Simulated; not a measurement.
# Ni2F12Pt2N, PBE: a self-consistent calculation at fixed positions

Program: an electronic-structure code (development build), plane waves with its own PAW datasets. The cell is a crystal's, with a point defect. It was generated, and needn't be a real material.

## Input

Lengths are in Å, energies in eV and positions fractional. Keys for the starting density, mixing and convergence are left out.

```yaml
crystal:
  lattice:
    - [4.781827, 2.818756, -4.50002]
    - [-2.422088, 4.201667, -0.050226]
    - [2.404359, 1.336676, 4.469176]
  atoms:
    - { symbol: Ni, position: [0.003363, 0.49453, 0.481149] }
    - { symbol: Ni, position: [0.499177, 0.022298, 0.017742] }
    - { symbol: F, position: [0.254469, 0.873823, 0.963784] }
    - { symbol: F, position: [0.743392, 0.374559, 0.506953] }
    - { symbol: F, position: [0.052741, 0.319484, 0.836616] }
    - { symbol: F, position: [0.568769, 0.819094, 0.297684] }
    - { symbol: F, position: [0.416489, 0.315291, 0.170847] }
    - { symbol: F, position: [0.949391, 0.822702, 0.683546] }
    - { symbol: F, position: [0.251539, 0.616048, 0.487585] }
    - { symbol: F, position: [0.741428, 0.116771, 0.028549] }
    - { symbol: F, position: [0.440443, 0.210468, 0.670454] }
    - { symbol: F, position: [0.928578, 0.708095, 0.173552] }
    - { symbol: F, position: [0.059589, 0.125357, 0.309453] }
    - { symbol: F, position: [0.564321, 0.699238, 0.811096] }
    - { symbol: Pt, position: [0.990223, 0.003776, 0.008241] }
    - { symbol: Pt, position: [0.50543, 0.50858, 0.475276] }
    - { symbol: "N", position: [0.16719, 0.008733, 0.580038] }
kpoints:
  mp_grid: { grid: [3, 4, 4], shift: [0.5, 0.0, 0.5] }
magnetization:
  spin_polarized: false
scf:
  occupations: { method: fermi_dirac }
  lower_state_search: "off"
hamiltonian:
  pseudopotentials: { kind: paw }
  xc: pbe
basis:
  ecutwfc: 420
```

## Result

- Free energy: -46784.8266 eV per cell, -2752.0486 eV per atom (its zero depends on the PAW datasets)
- Energy extrapolated to zero smearing: -46784.5836 eV per cell
- Valence electrons: 161
- k-points at the start of the run: 24
- Spin: not polarised

Electrons near each atom are the smooth valence density's integral over a sphere (radii in Å: Ni 1.38, F 0.96, Pt 1.40, N 1.02). The spheres may overlap, only waves up to 11 Å⁻¹ are summed, and the values aren't ionic charges.

| Atom | Electrons |
|---|---|
| Ni 1 | 18.00 |
| Ni 2 | 19.01 |
| F 3 | 6.72 |
| F 4 | 6.84 |
| F 5 | 6.79 |
| F 6 | 6.84 |
| F 7 | 6.84 |
| F 8 | 6.77 |
| F 9 | 6.80 |
| F 10 | 6.84 |
| F 11 | 6.76 |
| F 12 | 6.88 |
| F 13 | 6.99 |
| F 14 | 6.73 |
| Pt 15 | 18.84 |
| Pt 16 | 18.26 |
| N 17 | 4.33 |

Long-wave Fourier components of the smooth valence density, as its integral over the cell times exp(-iG·r), in electrons:

| h k l | d, Å | Re | Im |
|---|---|---|---|
| 1 0 0 | 7.085 | 1.97 | -2.84 |
| 0 0 1 | 5.203 | -1.88 | -4.88 |
| 0 1 0 | 4.849 | 6.45 | -1.08 |
| 1 0 -1 | 4.479 | -7.64 | 1.52 |
| 1 1 0 | 4.024 | 0.04 | 0.17 |
| 1 -1 0 | 3.979 | 1.14 | -3.68 |
| 1 0 1 | 3.957 | -1.79 | 5.56 |
| 0 1 -1 | 3.575 | 58.5 | -2.35 |
| 2 0 0 | 3.543 | 59.8 | -2.68 |
| 0 1 1 | 3.521 | 58.0 | -1.46 |
| 1 1 -1 | 3.325 | -7.98 | 3.45 |
| 1 -1 -1 | 3.257 | -4.57 | 3.45 |
| 2 0 -1 | 3.122 | 0.03 | 9.80 |
| 1 -1 1 | 3.073 | 1.04 | 1.85 |

This state isn't known to be the ground state.
